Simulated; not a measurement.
# RuNaO2, a composed functional: a self-consistent calculation at fixed positions

Program: an electronic-structure code (development build), plane waves with its own PAW datasets. The cell matches entry 4343904 of the Crystallography Open Database, at 0.987 times its volume per atom.

## Input

Lengths are in Å, energies in eV and positions fractional. Keys for the starting density, mixing and convergence are left out.

```yaml
crystal:
  lattice:
    - [1.502851, 2.603013, 0.0]
    - [-1.502851, 2.603013, 0.0]
    - [0.0, -1.735339, 5.474501]
  atoms:
    - { symbol: Ru, position: [0.5, 0.5, 0.5], spin: 2.0 }
    - { symbol: Na, position: [0.0, 0.0, 0.0], spin: 0.0 }
    - { symbol: O, position: [0.235, 0.235, 0.705], spin: 0.0 }
    - { symbol: O, position: [0.765, 0.765, 0.295], spin: 0.0 }
kpoints:
  mp_grid: { grid: [7, 7, 4], shift: [0, 0, 0] }
magnetization:
  spin_polarized: true
scf:
  occupations: { method: cold, width: 0.1542 }
hamiltonian:
  pseudopotentials: { kind: paw }
  xc:
    exchange: pbe
    correlation: pbe
    exx: [{ coeff: 0.235, omega: 0.585 }, { coeff: 0.129 }]
basis:
  ecutwfc: 420
```

## Result

- Free energy: -8500.7812 eV per cell, -2125.1953 eV per atom (its zero depends on the PAW datasets)
- Energy extrapolated to zero smearing: -8500.7812 eV per cell
- Valence electrons: 37
- k-points at the start of the run: 60
- Spin: collinear
- Total spin moment of the cell: about 1.0 μB

Electrons near each atom are the smooth valence density's integral over a sphere (radii in Å: Ru 1.40, Na 1.40, O 0.95). The spheres may overlap, only waves up to 11 Å⁻¹ are summed, and the values aren't ionic charges. The spin moments are the program's own, from other spheres that don't overlap.

| Atom | Electrons | Spin moment, μB |
|---|---|---|
| Ru 1 | 15.49 | 0.69 |
| Na 2 | 8.50 | 0.00 |
| O 3 | 5.76 | 0.05 |
| O 4 | 5.76 | 0.05 |

Long-wave Fourier components of the smooth valence density, as its integral over the cell times exp(-iG·r), in electrons:

| h k l | d, Å | Re | Im |
|---|---|---|---|
| 0 0 1 | 5.474 | -8.57 | 0.00 |
| 0 0 2 | 2.737 | 8.02 | 0.00 |
| 1 1 -1 | 2.571 | -1.19 | 0.00 |
| 0 1 0 | 2.571 | -1.19 | 0.00 |
| 1 0 0 | 2.571 | -1.19 | 0.00 |
| 1 1 0 | 2.481 | 6.36 | 0.00 |
| 0 1 -1 | 2.481 | 6.36 | 0.00 |
| 1 0 -1 | 2.481 | 6.36 | 0.00 |
| 1 1 -2 | 2.198 | 18.8 | 0.00 |
| 0 1 1 | 2.198 | 18.8 | 0.00 |
| 1 0 1 | 2.198 | 18.8 | 0.00 |
| 0 1 -2 | 2.040 | 2.08 | 0.00 |
| 1 0 -2 | 2.040 | 2.08 | 0.00 |
| 1 1 1 | 2.040 | 2.08 | 0.00 |

This state isn't known to be the ground state.
